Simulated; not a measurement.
# Se2CrEr, r2SCAN: a self-consistent calculation at fixed positions

Program: an electronic-structure code (development build), plane waves with its own PAW datasets. The cell is a known structure type with other elements put in, at an estimated volume. It was generated, and needn't be a real material.

## Input

Lengths are in Å, energies in eV and positions fractional. Keys for the starting density, mixing and convergence are left out.

```yaml
crystal:
  lattice:
    - [3.841118, 0.0, 0.0]
    - [-1.920559, 3.326508, 0.0]
    - [-1.920559, 1.108836, 6.77003]
  atoms:
    - { symbol: Se, position: [0.0, 0.0, 0.0] }
    - { symbol: Se, position: [0.13, 0.87, 0.39] }
    - { symbol: Cr, position: [0.74, 0.26, 0.22] }
    - { symbol: Er, position: [0.26, 0.74, 0.78] }
kpoints:
  mp_grid: { grid: [6, 6, 3], shift: [0.0, 0.0, 0.5] }
magnetization:
  spin_polarized: false
scf:
  occupations: { method: fermi_dirac }
  lower_state_search: standard
hamiltonian:
  pseudopotentials: { kind: paw }
  xc: r2scan
basis:
  ecutwfc: 500
```

## Result

- Free energy: -26436.9568 eV per cell, -6609.2392 eV per atom (its zero depends on the PAW datasets)
- Energy extrapolated to zero smearing: -26436.7083 eV per cell
- Valence electrons: 68
- k-points at the start of the run: 34
- Spin: not polarised

Electrons near each atom are the smooth valence density's integral over a sphere (radii in Å: Se 1.40, Cr 1.40, Er 1.40). The spheres may overlap, only waves up to 11 Å⁻¹ are summed, and the values aren't ionic charges.

| Atom | Electrons |
|---|---|
| Se 1 | 15.42 |
| Se 2 | 15.34 |
| Cr 3 | 13.29 |
| Er 4 | 20.24 |

Long-wave Fourier components of the smooth valence density, as its integral over the cell times exp(-iG·r), in electrons:

| h k l | d, Å | Re | Im |
|---|---|---|---|
| 0 0 1 | 6.770 | 9.44 | -2.42 |
| 0 0 2 | 3.385 | -9.87 | 13.8 |
| 0 1 0 | 3.283 | 17.9 | 13.9 |
| 1 0 0 | 3.283 | 17.9 | -13.9 |
| 1 -1 -1 | 3.283 | 17.9 | 13.9 |
| 0 1 1 | 3.161 | -14.1 | -10.5 |
| 1 0 -1 | 3.161 | -14.1 | 10.5 |
| 1 -1 0 | 3.161 | -14.1 | -10.5 |
| 0 1 -1 | 2.783 | 22.2 | -0.18 |
| 1 0 1 | 2.783 | 22.2 | 0.18 |
| 1 -1 -2 | 2.783 | 22.2 | -0.18 |
| 0 1 2 | 2.574 | -2.57 | 3.46 |
| 1 0 -2 | 2.574 | -2.57 | -3.46 |
| 1 -1 1 | 2.574 | -2.57 | 3.46 |

This state isn't known to be the ground state.
